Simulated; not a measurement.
# ReBr6K2, r2SCAN: a self-consistent calculation at fixed positions

Program: an electronic-structure code (development build), plane waves with its own PAW datasets. The cell is strained, with displaced atoms. It was generated, and needn't be a real material.

## Input

Lengths are in Å, energies in eV and positions fractional. Keys for the starting density, mixing and convergence are left out.

```yaml
crystal:
  lattice:
    - [0.15425, 5.096911, 5.070785]
    - [5.378434, -0.030543, 5.255578]
    - [5.360072, 5.263341, -0.01218]
  atoms:
    - { symbol: Re, position: [0.001112, 0.99196, 0.002343] }
    - { symbol: Br, position: [0.738894, 0.251977, 0.250757] }
    - { symbol: Br, position: [0.242854, 0.766796, 0.253371] }
    - { symbol: Br, position: [0.235467, 0.734431, 0.776868] }
    - { symbol: Br, position: [0.743628, 0.248093, 0.753359] }
    - { symbol: Br, position: [0.196186, 0.257626, 0.748978] }
    - { symbol: Br, position: [0.729164, 0.795816, 0.251584] }
    - { symbol: K, position: [0.239771, 0.245169, 0.226697] }
    - { symbol: K, position: [0.713426, 0.723762, 0.781043] }
kpoints:
  mp_grid: { grid: [3, 3, 3], shift: [0.0, 0.5, 0.5] }
magnetization:
  spin_polarized: false
scf:
  occupations: { method: fermi_dirac }
  lower_state_search: "off"
hamiltonian:
  pseudopotentials: { kind: paw }
  xc: r2scan
basis:
  ecutwfc: 500
```

## Result

- Free energy: -30732.0321 eV per cell, -3414.6702 eV per atom (its zero depends on the PAW datasets)
- Energy extrapolated to zero smearing: -30731.8725 eV per cell
- Valence electrons: 75
- k-points at the start of the run: 14
- Spin: not polarised

Electrons near each atom are the smooth valence density's integral over a sphere (radii in Å: Re 1.40, Br 1.40, K 1.40). The spheres may overlap, only waves up to 11 Å⁻¹ are summed, and the values aren't ionic charges.

| Atom | Electrons |
|---|---|
| Re 1 | 13.43 |
| Br 2 | 6.08 |
| Br 3 | 6.10 |
| Br 4 | 6.10 |
| Br 5 | 6.10 |
| Br 6 | 6.17 |
| Br 7 | 6.17 |
| K 8 | 7.78 |
| K 9 | 7.78 |

Long-wave Fourier components of the smooth valence density, as the integral over the cell of the density times exp(-iG·r), in electrons:

| h k l | d, Å | Re | Im |
|---|---|---|---|
| 0 1 0 | 6.115 | 13.0 | 0.17 |
| 0 0 1 | 6.086 | 16.0 | -0.35 |
| 1 1 1 | 6.063 | 14.4 | 0.48 |
| 1 0 0 | 5.830 | 12.5 | 0.10 |
| 0 1 1 | 5.288 | 8.19 | -2.61 |
| 1 0 1 | 5.191 | 8.04 | 0.11 |
| 1 1 0 | 5.164 | 9.16 | -2.29 |
| 1 2 1 | 3.759 | 13.5 | 4.11 |
| 1 1 2 | 3.755 | 13.0 | 3.69 |
| 0 1 -1 | 3.734 | 13.3 | 4.57 |
| 1 -1 0 | 3.656 | 12.9 | 2.00 |
| 1 0 -1 | 3.634 | 13.3 | -0.60 |
| 2 1 1 | 3.592 | 13.3 | 3.00 |
| 1 2 2 | 3.219 | 11.2 | 0.80 |

This state isn't known to be the ground state.
